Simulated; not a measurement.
# Au4Se8Na4, r2SCAN: a self-consistent calculation at fixed positions

Program: an electronic-structure code (development build), plane waves with its own PAW datasets. The cell is a slab in vacuum. It was generated, and needn't be a real material.

## Input

Lengths are in Å, energies in eV and positions fractional. Keys for the starting density, mixing and convergence are left out.

```yaml
crystal:
  lattice:
    - [7.087506, 0.0, 0.0]
    - [-1.86348, -6.505432, 0.0]
    - [0.0, 0.0, 17.118025]
  atoms:
    - { symbol: Au, position: [0.24927, 0.995233, 0.303955] }
    - { symbol: Au, position: [0.798969, 0.479466, 0.073882] }
    - { symbol: Au, position: [0.783483, 0.996045, 0.168193] }
    - { symbol: Au, position: [0.234046, 0.445682, 0.41492] }
    - { symbol: Se, position: [0.412021, 0.198864, 0.390988] }
    - { symbol: Se, position: [0.632175, 0.232112, 0.1348] }
    - { symbol: Se, position: [0.565295, 0.736701, 0.095107] }
    - { symbol: Se, position: [0.415882, 0.699932, 0.337244] }
    - { symbol: Na, position: [0.304211, 0.447053, 0.164984] }
    - { symbol: Na, position: [0.766688, 0.975822, 0.410351] }
    - { symbol: Na, position: [0.742879, 0.474844, 0.332479] }
    - { symbol: Na, position: [0.290933, 0.996205, 0.081163] }
    - { symbol: Se, position: [0.992153, 0.164501, 0.276491] }
    - { symbol: Se, position: [0.993038, 0.299293, 0.041659] }
    - { symbol: Se, position: [0.023366, 0.745154, 0.198078] }
    - { symbol: Se, position: [0.999083, 0.651916, 0.42685] }
kpoints:
  mp_grid: { grid: [3, 3, 1], shift: [0.5, 0.0, 0.0] }
magnetization:
  spin_polarized: false
scf:
  occupations: { method: cold, width: 0.0222 }
  lower_state_search: "off"
hamiltonian:
  pseudopotentials: { kind: paw }
  xc: r2scan
basis:
  ecutwfc: 500
```

## Result

- Free energy: -102433.6369 eV per cell, -6402.1023 eV per atom (its zero depends on the PAW datasets)
- Energy extrapolated to zero smearing: -102433.6369 eV per cell
- Valence electrons: 240
- k-points at the start of the run: 5
- Spin: not polarised

Electrons near each atom are the smooth valence density's integral over a sphere (radii in Å: Au 1.40, Se 1.40, Na 1.40). The spheres may overlap, only waves up to 11 Å⁻¹ are summed, and the values aren't ionic charges.

| Atom | Electrons |
|---|---|
| Au 1 | 18.15 |
| Au 2 | 18.43 |
| Au 3 | 18.15 |
| Au 4 | 18.03 |
| Se 5 | 15.55 |
| Se 6 | 15.96 |
| Se 7 | 15.16 |
| Se 8 | 15.13 |
| Na 9 | 8.30 |
| Na 10 | 8.17 |
| Na 11 | 8.38 |
| Na 12 | 8.24 |
| Se 13 | 15.13 |
| Se 14 | 15.32 |
| Se 15 | 14.93 |
| Se 16 | 15.02 |

Long-wave Fourier components of the smooth valence density, as the integral over the cell of the density times exp(-iG·r), in electrons:

| h k l | d, Å | Re | Im |
|---|---|---|---|
| 0 0 1 | 17.118 | 10.5 | -162 |
| 0 0 2 | 8.559 | -8.45 | -2.96 |
| 1 0 0 | 6.814 | 16.3 | 0.46 |
| 0 1 0 | 6.505 | -4.06 | -9.10 |
| 1 0 1 | 6.330 | -0.08 | 34.5 |
| 1 0 -1 | 6.330 | 5.67 | 50.2 |
| 0 1 1 | 6.081 | 0.57 | -21.0 |
| 0 1 -1 | 6.081 | 4.56 | 1.13 |
| 0 0 3 | 5.706 | 10.5 | -78.4 |
| 1 -1 0 | 5.526 | -9.24 | 3.45 |
| 1 0 2 | 5.331 | 49.0 | 7.32 |
| 1 0 -2 | 5.331 | -51.8 | 10.5 |
| 1 -1 1 | 5.259 | -10.2 | 6.54 |
| 1 -1 -1 | 5.259 | -10.2 | 5.20 |

This state isn't known to be the ground state.
